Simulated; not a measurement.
# Pd3Cd3Pr3, PBE: a self-consistent calculation at fixed positions

Program: an electronic-structure code (development build), plane waves with its own PAW datasets. The cell is strained, with displaced atoms. It was generated, and needn't be a real material.

## Input

Lengths are in Å, energies in eV and positions fractional. Keys for the starting density, mixing and convergence are left out.

```yaml
crystal:
  lattice:
    - [7.661247, -0.145915, 0.206912]
    - [-3.95699, 6.62022, -0.05764]
    - [0.108803, 0.027819, 4.001414]
  atoms:
    - { symbol: Pd, position: [0.348551, 0.687755, 0.013547] }
    - { symbol: Pd, position: [0.670622, 0.331753, 0.999019] }
    - { symbol: Cd, position: [0.269439, 0.047519, 0.996392] }
    - { symbol: Cd, position: [0.727415, 0.726678, 0.991391] }
    - { symbol: Cd, position: [0.002927, 0.260154, 0.983037] }
    - { symbol: Pd, position: [0.010606, 0.000347, 0.515694] }
    - { symbol: Pr, position: [0.603282, 0.023316, 0.478326] }
    - { symbol: Pr, position: [0.413907, 0.365791, 0.480689] }
    - { symbol: Pr, position: [0.031683, 0.603392, 0.466983] }
kpoints:
  mp_grid: { grid: [3, 3, 5], shift: [0.5, 0.5, 0.5] }
magnetization:
  spin_polarized: false
scf:
  occupations: { method: fermi_dirac }
  lower_state_search: "off"
hamiltonian:
  pseudopotentials: { kind: paw }
  xc: pbe
basis:
  ecutwfc: 420
```

## Result

- Free energy: -66488.5612 eV per cell, -7387.6179 eV per atom (its zero depends on the PAW datasets)
- Energy extrapolated to zero smearing: -66487.8830 eV per cell
- Valence electrons: 153
- k-points at the start of the run: 23
- Spin: not polarised

Electrons near each atom are the smooth valence density's integral over a sphere (radii in Å: Pd 1.40, Cd 1.40, Pr 1.40). The spheres may overlap, only waves up to 11 Å⁻¹ are summed, and the values aren't ionic charges.

| Atom | Electrons |
|---|---|
| Pd 1 | 17.32 |
| Pd 2 | 17.45 |
| Cd 3 | 19.02 |
| Cd 4 | 18.84 |
| Cd 5 | 18.87 |
| Pd 6 | 17.36 |
| Pr 7 | 10.45 |
| Pr 8 | 10.53 |
| Pr 9 | 10.43 |

Long-wave Fourier components of the smooth valence density, as its integral over the cell times exp(-iG·r), in electrons:

| h k l | d, Å | Re | Im |
|---|---|---|---|
| 1 -1 0 | 6.718 | 10.8 | -3.60 |
| 0 1 0 | 6.543 | 10.7 | -7.75 |
| 1 0 0 | 6.494 | 5.27 | -1.59 |
| 0 0 1 | 3.997 | 38.1 | -0.47 |
| 1 -2 0 | 3.854 | 23.6 | -13.8 |
| 2 -1 0 | 3.824 | 11.5 | 16.2 |
| 1 1 0 | 3.727 | 9.38 | -19.9 |
| 1 -1 1 | 3.497 | -5.17 | 6.43 |
| 1 0 1 | 3.489 | -12.7 | 5.50 |
| 0 1 1 | 3.434 | -8.02 | 0.79 |
| 0 1 -1 | 3.387 | -12.0 | -4.21 |
| 1 -1 -1 | 3.376 | -4.04 | -1.35 |
| 2 -2 0 | 3.359 | 0.85 | -12.2 |
| 1 0 -1 | 3.325 | -9.57 | -1.24 |

This state isn't known to be the ground state.
